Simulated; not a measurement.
# WOCl4, r2SCAN: a self-consistent calculation at fixed positions

Program: an electronic-structure code (development build), plane waves with its own PAW datasets. The cell is strained, with displaced atoms. It was generated, and needn't be a real material.

## Input

Lengths are in Å, energies in eV and positions fractional. Keys for the starting density, mixing and convergence are left out.

```yaml
crystal:
  lattice:
    - [0.075296, -0.009609, 3.958806]
    - [4.190633, -4.23522, 2.069515]
    - [4.005675, 4.125558, -1.909687]
  atoms:
    - { symbol: W, position: [0.998673, 0.988526, 0.996706] }
    - { symbol: O, position: [0.558189, 0.986862, 0.001711] }
    - { symbol: Cl, position: [0.332768, 0.808874, 0.324795] }
    - { symbol: Cl, position: [0.14223, 0.67823, 0.80089] }
    - { symbol: Cl, position: [0.823513, 0.204586, 0.683973] }
    - { symbol: Cl, position: [0.017067, 0.325314, 0.183173] }
kpoints:
  mp_grid: { grid: [5, 3, 3], shift: [0.5, 0.0, 0.0] }
magnetization:
  spin_polarized: false
scf:
  occupations: { method: fermi_dirac, width: 0.0175 }
  lower_state_search: "off"
hamiltonian:
  pseudopotentials: { kind: paw }
  xc: r2scan
basis:
  ecutwfc: 500
```

## Result

- Free energy: -15305.2891 eV per cell, -2550.8815 eV per atom (its zero depends on the PAW datasets)
- Energy extrapolated to zero smearing: -15305.2891 eV per cell
- Valence electrons: 48
- k-points at the start of the run: 23
- Spin: not polarised

Electrons near each atom are the smooth valence density's integral over a sphere (radii in Å: W 1.40, O 0.95, Cl 1.28). The spheres may overlap, only waves up to 11 Å⁻¹ are summed, and the values aren't ionic charges.

| Atom | Electrons |
|---|---|
| W 1 | 13.17 |
| O 2 | 5.79 |
| Cl 3 | 6.30 |
| Cl 4 | 6.35 |
| Cl 5 | 6.29 |
| Cl 6 | 6.28 |

Long-wave Fourier components of the smooth valence density, as the integral over the cell of the density times exp(-iG·r), in electrons:

| h k l | d, Å | Re | Im |
|---|---|---|---|
| 0 1 0 | 5.925 | 15.4 | 1.09 |
| 0 0 1 | 5.771 | 16.0 | 0.47 |
| 0 1 -1 | 4.174 | 11.3 | 0.69 |
| 0 1 1 | 4.095 | 11.6 | 0.44 |
| 1 1 0 | 3.617 | 10.3 | -1.78 |
| 1 1 -1 | 3.581 | 9.70 | -1.97 |
| 1 0 0 | 3.570 | 10.6 | -1.81 |
| 1 0 -1 | 3.510 | 10.6 | -1.72 |
| 0 2 0 | 2.962 | 1.63 | 2.33 |
| 0 0 2 | 2.885 | 2.04 | -0.04 |
| 1 2 0 | 2.759 | 0.91 | 2.49 |
| 1 2 -1 | 2.755 | -6.71 | 7.28 |
| 1 1 1 | 2.723 | -6.27 | 6.64 |
| 1 0 1 | 2.713 | 1.54 | 2.62 |

This state isn't known to be the ground state.
